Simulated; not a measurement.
# In4Ag12, a composed functional: a self-consistent calculation at fixed positions

Program: an electronic-structure code (development build), plane waves with its own PAW datasets. The cell is a slab in vacuum. It was generated, and needn't be a real material.

## Input

Lengths are in Å, energies in eV and positions fractional. Keys for the starting density, mixing and convergence are left out.

```yaml
crystal:
  lattice:
    - [4.054589, 0.0, 0.0]
    - [0.059786, 4.028711, 0.0]
    - [0.0, 0.0, 31.25244203]
  atoms:
    - { symbol: In, position: [0.003074, 0.00385, 0.33644591] }
    - { symbol: In, position: [0.997383, 0.008888, 0.47089434] }
    - { symbol: In, position: [0.991812, 0.969861, 0.59645628] }
    - { symbol: In, position: [0.0173, 0.959425, 0.72604251] }
    - { symbol: Ag, position: [0.992014, 0.508816, 0.27681074] }
    - { symbol: Ag, position: [0.007132, 0.496651, 0.40209205] }
    - { symbol: Ag, position: [0.004018, 0.479574, 0.53339468] }
    - { symbol: Ag, position: [0.990802, 0.478975, 0.66145212] }
    - { symbol: Ag, position: [0.506617, 0.995705, 0.27197875] }
    - { symbol: Ag, position: [0.470758, 0.001694, 0.40195372] }
    - { symbol: Ag, position: [0.502141, 0.967421, 0.53044444] }
    - { symbol: Ag, position: [0.488559, 0.976722, 0.66278294] }
    - { symbol: Ag, position: [0.491433, 0.51786, 0.33646578] }
    - { symbol: Ag, position: [0.495662, 0.488562, 0.46959531] }
    - { symbol: Ag, position: [0.517866, 0.508455, 0.59619632] }
    - { symbol: Ag, position: [0.50031, 0.45246, 0.72802125] }
kpoints:
  mp_grid: { grid: [5, 5, 1], shift: [0.5, 0.0, 0.0] }
magnetization:
  spin_polarized: false
scf:
  occupations: { method: fermi_dirac }
  lower_state_search: "off"
hamiltonian:
  pseudopotentials: { kind: paw }
  xc: { exchange: slater, correlation: pbe }
efield:
  axis: 3
  dipole_correction: true
basis:
  ecutwfc: 420
```

## Result

- Free energy: -110466.7855 eV per cell, -6904.1741 eV per atom (its zero depends on the PAW datasets)
- Energy extrapolated to zero smearing: -110466.7071 eV per cell
- Valence electrons: 280
- k-points at the start of the run: 13
- Spin: not polarised

Electrons near each atom are the smooth valence density's integral over a sphere (radii in Å: In 1.40, Ag 1.40). The spheres may overlap, only waves up to 11 Å⁻¹ are summed, and the values aren't ionic charges.

| Atom | Electrons |
|---|---|
| In 1 | 11.64 |
| In 2 | 11.63 |
| In 3 | 11.63 |
| In 4 | 11.50 |
| Ag 5 | 18.11 |
| Ag 6 | 18.16 |
| Ag 7 | 18.25 |
| Ag 8 | 18.19 |
| Ag 9 | 18.04 |
| Ag 10 | 18.16 |
| Ag 11 | 18.26 |
| Ag 12 | 18.19 |
| Ag 13 | 18.23 |
| Ag 14 | 18.21 |
| Ag 15 | 18.22 |
| Ag 16 | 18.05 |

Long-wave Fourier components of the smooth valence density, as its integral over the cell times exp(-iG·r), in electrons:

| h k l | d, Å | Re | Im |
|---|---|---|---|
| 0 0 1 | 31.252 | -172 | -3.07 |
| 0 0 2 | 15.626 | -10.0 | -0.39 |
| 0 0 3 | 10.418 | 57.3 | 5.12 |
| 0 0 4 | 7.813 | 12.4 | -2.80 |
| 0 0 5 | 6.250 | -39.5 | -2.13 |
| 0 0 6 | 5.209 | -6.67 | -2.69 |
| 0 0 7 | 4.465 | 24.8 | 16.5 |
| 1 0 0 | 4.054 | -22.3 | -2.50 |
| 0 1 0 | 4.029 | -22.4 | 2.46 |
| 1 0 1 | 4.021 | 11.4 | -0.69 |
| 1 0 -1 | 4.021 | 14.5 | 4.64 |
| 0 1 1 | 3.996 | 16.5 | -5.00 |
| 0 1 -1 | 3.996 | 12.3 | 0.93 |
| 1 0 2 | 3.924 | 6.54 | -0.81 |

This state isn't known to be the ground state.
